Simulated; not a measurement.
# ScO, a composed functional: a self-consistent calculation at fixed positions

Program: an electronic-structure code (development build), plane waves with its own PAW datasets. The cell is a known structure type with other elements put in, at an estimated volume. It was generated, and needn't be a real material.

## Input

Lengths are in Å, energies in eV and positions fractional. Keys for the starting density, mixing and convergence are left out.

```yaml
crystal:
  lattice:
    - [0.0, 2.325001, 2.325001]
    - [2.325001, 0.0, 2.325001]
    - [2.325001, 2.325001, 0.0]
  atoms:
    - { symbol: Sc, position: [0.0, 0.0, 0.0] }
    - { symbol: O, position: [0.5, 0.5, 0.5] }
kpoints:
  mp_grid: { grid: [7, 7, 7], shift: [0.0, 0.0, 0.0] }
magnetization:
  spin_polarized: false
scf:
  occupations: { method: fermi_dirac }
  lower_state_search: "off"
hamiltonian:
  pseudopotentials: { kind: paw }
  xc:
    exchange: { pbe: { weight: 1.0, kappa: 0.557, mu: 0.1966 } }
    correlation: pbe
basis:
  ecutwfc: 420
```

## Result

- Free energy: -2694.2816 eV per cell, -1347.1408 eV per atom (its zero depends on the PAW datasets)
- Energy extrapolated to zero smearing: -2694.2629 eV per cell
- Valence electrons: 17
- k-points at the start of the run: 20
- Spin: not polarised

Electrons near each atom are the smooth valence density's integral over a sphere (radii in Å: Sc 1.40, O 0.95). The spheres may overlap, only waves up to 11 Å⁻¹ are summed, and the values aren't ionic charges.

| Atom | Electrons |
|---|---|
| Sc 1 | 9.73 |
| O 2 | 5.64 |

Long-wave Fourier components of the smooth valence density, as its integral over the cell times exp(-iG·r), in electrons:

| h k l | d, Å | Re | Im |
|---|---|---|---|
| 0 0 1 | 2.685 | 1.64 | 0.00 |
| 0 1 0 | 2.685 | 1.64 | 0.00 |
| 1 0 0 | 2.685 | 1.64 | 0.00 |
| 1 1 1 | 2.685 | 1.64 | 0.00 |
| 0 1 1 | 2.325 | 8.58 | 0.00 |
| 1 0 1 | 2.325 | 8.58 | 0.00 |
| 1 1 0 | 2.325 | 8.58 | 0.00 |
| 1 2 1 | 1.644 | 5.08 | 0.00 |
| 2 1 1 | 1.644 | 5.08 | 0.00 |
| 0 1 -1 | 1.644 | 5.08 | 0.00 |
| 1 0 -1 | 1.644 | 5.08 | 0.00 |
| 1 1 2 | 1.644 | 5.08 | 0.00 |
| 1 -1 0 | 1.644 | 5.08 | 0.00 |
| 0 1 2 | 1.402 | 0.51 | 0.00 |

This state isn't known to be the ground state.
